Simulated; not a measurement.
# Au4La4, a composed functional: a self-consistent calculation at fixed positions

Program: an electronic-structure code (development build), plane waves with its own PAW datasets. The cell is a known structure type with other elements put in, at an estimated volume. It was generated, and needn't be a real material.

## Input

Lengths are in Å, energies in eV and positions fractional. Keys for the starting density, mixing and convergence are left out.

```yaml
crystal:
  lattice:
    - [5.732076, 0.0, 0.0]
    - [0.0, 5.732076, 0.0]
    - [0.0, 0.0, 5.732076]
  atoms:
    - { symbol: Au, position: [0.15, 0.15, 0.15] }
    - { symbol: Au, position: [0.35, 0.85, 0.65] }
    - { symbol: Au, position: [0.65, 0.35, 0.85] }
    - { symbol: Au, position: [0.85, 0.65, 0.35] }
    - { symbol: La, position: [0.844, 0.844, 0.844] }
    - { symbol: La, position: [0.656, 0.156, 0.344] }
    - { symbol: La, position: [0.344, 0.656, 0.156] }
    - { symbol: La, position: [0.156, 0.344, 0.656] }
kpoints:
  mp_grid: { grid: [3, 3, 3], shift: [0.5, 0.5, 0.5] }
magnetization:
  spin_polarized: false
scf:
  occupations: { method: methfessel_paxton, width: 0.1711 }
  lower_state_search: "off"
hamiltonian:
  pseudopotentials: { kind: paw }
  xc: { exchange: { b88: 0.58, rpw86: 0.42 }, correlation: pbesol }
basis:
  ecutwfc: 420
```

## Result

- Free energy: -78089.1888 eV per cell, -9761.1486 eV per atom (its zero depends on the PAW datasets)
- Energy extrapolated to zero smearing: -78089.1929 eV per cell
- Valence electrons: 120
- k-points at the start of the run: 4
- Spin: not polarised

Electrons near each atom are the smooth valence density's integral over a sphere (radii in Å: Au 1.40, La 1.40). The spheres may overlap, only waves up to 11 Å⁻¹ are summed, and the values aren't ionic charges.

| Atom | Electrons |
|---|---|
| Au 1 | 17.99 |
| Au 2 | 17.99 |
| Au 3 | 17.99 |
| Au 4 | 17.99 |
| La 5 | 8.40 |
| La 6 | 8.40 |
| La 7 | 8.40 |
| La 8 | 8.40 |

Long-wave Fourier components of the smooth valence density, as its integral over the cell times exp(-iG·r), in electrons:

| h k l | d, Å | Re | Im |
|---|---|---|---|
| 0 1 1 | 4.053 | 0.00 | -16.3 |
| 0 1 -1 | 4.053 | 0.00 | -16.3 |
| 1 0 1 | 4.053 | 0.00 | -16.3 |
| 1 0 -1 | 4.053 | 0.00 | 16.3 |
| 1 1 0 | 4.053 | 0.00 | -16.3 |
| 1 -1 0 | 4.053 | 0.00 | -16.3 |
| 1 1 1 | 3.309 | 13.6 | 16.2 |
| 1 1 -1 | 3.309 | 13.6 | -16.2 |
| 1 -1 1 | 3.309 | 13.6 | -16.2 |
| 1 -1 -1 | 3.309 | 13.6 | 16.2 |
| 0 0 2 | 2.866 | -19.5 | 0.00 |
| 0 2 0 | 2.866 | -19.5 | 0.00 |
| 2 0 0 | 2.866 | -19.5 | 0.00 |
| 0 1 2 | 2.563 | 0.00 | -16.1 |

This state isn't known to be the ground state.
